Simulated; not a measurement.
# Au4Sn4Ca3Eu, r2SCAN +U: a self-consistent calculation at fixed positions

Program: an electronic-structure code (development build), plane waves with its own PAW datasets. The cell is a crystal's, with a point defect. It was generated, and needn't be a real material.

## Input

Lengths are in Å, energies in eV and positions fractional. Keys for the starting density, mixing and convergence are left out.

```yaml
crystal:
  lattice:
    - [-2.159015, 3.497038, 3.735938]
    - [6.584989, 3.475275, 3.818328]
    - [2.14186, 3.477211, -3.727769]
  atoms:
    - { symbol: Au, position: [0.55559, 0.34506, 0.531985] }
    - { symbol: Au, position: [0.062085, 0.843776, 0.536021] }
    - { symbol: Au, position: [0.124242, 0.34161, 0.100531] }
    - { symbol: Au, position: [0.624953, 0.845023, 0.096777] }
    - { symbol: Sn, position: [0.316076, 0.001044, 0.291747] }
    - { symbol: Sn, position: [0.817073, 0.508939, 0.296681] }
    - { symbol: Sn, position: [0.705675, 0.004018, 0.669939] }
    - { symbol: Sn, position: [0.211013, 0.499167, 0.680709] }
    - { symbol: Ca, position: [0.153946, 0.149456, 0.698865] }
    - { symbol: Eu, position: [0.642362, 0.649484, 0.703619], spin: 7.0 }
    - { symbol: Ca, position: [0.692811, 0.196737, 0.112918] }
    - { symbol: Ca, position: [0.208785, 0.697503, 0.105973] }
kpoints:
  mp_grid: { grid: [4, 3, 4], shift: [0.0, 0.5, 0.0] }
magnetization:
  spin_polarized: true
scf:
  occupations: { method: gaussian, width: 0.0233 }
hamiltonian:
  pseudopotentials: { kind: paw }
  xc: r2scan
  hubbard: { sites: [{ species: Eu, l: f, u_eff: 5.7 }], projectors: atomic }
basis:
  ecutwfc: 500
```

## Result

- Free energy: -91057.3898 eV per cell, -7588.1158 eV per atom (its zero depends on the PAW datasets)
- Energy extrapolated to zero smearing: -91057.3892 eV per cell
- Valence electrons: 179
- k-points at the start of the run: 26
- Spin: collinear
- Total spin moment of the cell: about 7.4 μB

Electrons near each atom are the smooth valence density's integral over a sphere (radii in Å: Au 1.40, Sn 1.40, Ca 1.40, Eu 1.40). The spheres may overlap, only waves up to 11 Å⁻¹ are summed, and the values aren't ionic charges. The spin moments are the program's own, from other spheres that don't overlap.

| Atom | Electrons | Spin moment, μB |
|---|---|---|
| Au 1 | 18.29 | 0.00 |
| Au 2 | 18.30 | 0.00 |
| Au 3 | 18.25 | 0.00 |
| Au 4 | 18.28 | 0.00 |
| Sn 5 | 12.84 | 0.00 |
| Sn 6 | 12.83 | -0.01 |
| Sn 7 | 12.83 | 0.00 |
| Sn 8 | 12.86 | -0.01 |
| Ca 9 | 8.68 | 0.01 |
| Eu 10 | 15.16 | 6.91 |
| Ca 11 | 8.63 | 0.02 |
| Ca 12 | 8.64 | 0.02 |

Eigenvalues of the Hubbard occupation matrices (spin up; spin down):

- Eu 10 4f: 0.98 0.99 0.99 0.99 0.99 0.99 0.99; 0.00 0.00 0.00 0.00 0.00 0.01 0.01

Long-wave Fourier components of the smooth valence density, as its integral over the cell times exp(-iG·r), in electrons:

| h k l | d, Å | Re | Im |
|---|---|---|---|
| 0 1 0 | 7.617 | -3.53 | 5.30 |
| 1 0 0 | 5.119 | -5.32 | 3.24 |
| 1 1 0 | 5.115 | -14.2 | 2.12 |
| 0 0 1 | 5.102 | -16.0 | -2.76 |
| 0 1 1 | 5.091 | -3.68 | -4.59 |
| 1 0 -1 | 4.307 | 4.16 | 1.88 |
| 0 2 0 | 3.809 | 1.58 | 24.2 |
| 1 1 -1 | 3.752 | -11.8 | -24.9 |
| 1 -1 -1 | 3.747 | -0.43 | 18.7 |
| 1 -1 0 | 3.712 | 3.90 | 1.49 |
| 0 1 -1 | 3.708 | 4.81 | 2.35 |
| 1 2 0 | 3.707 | 5.75 | 2.68 |
| 0 2 1 | 3.696 | 0.79 | -0.79 |
| 1 1 1 | 3.487 | -46.4 | 0.32 |

This state isn't known to be the ground state.
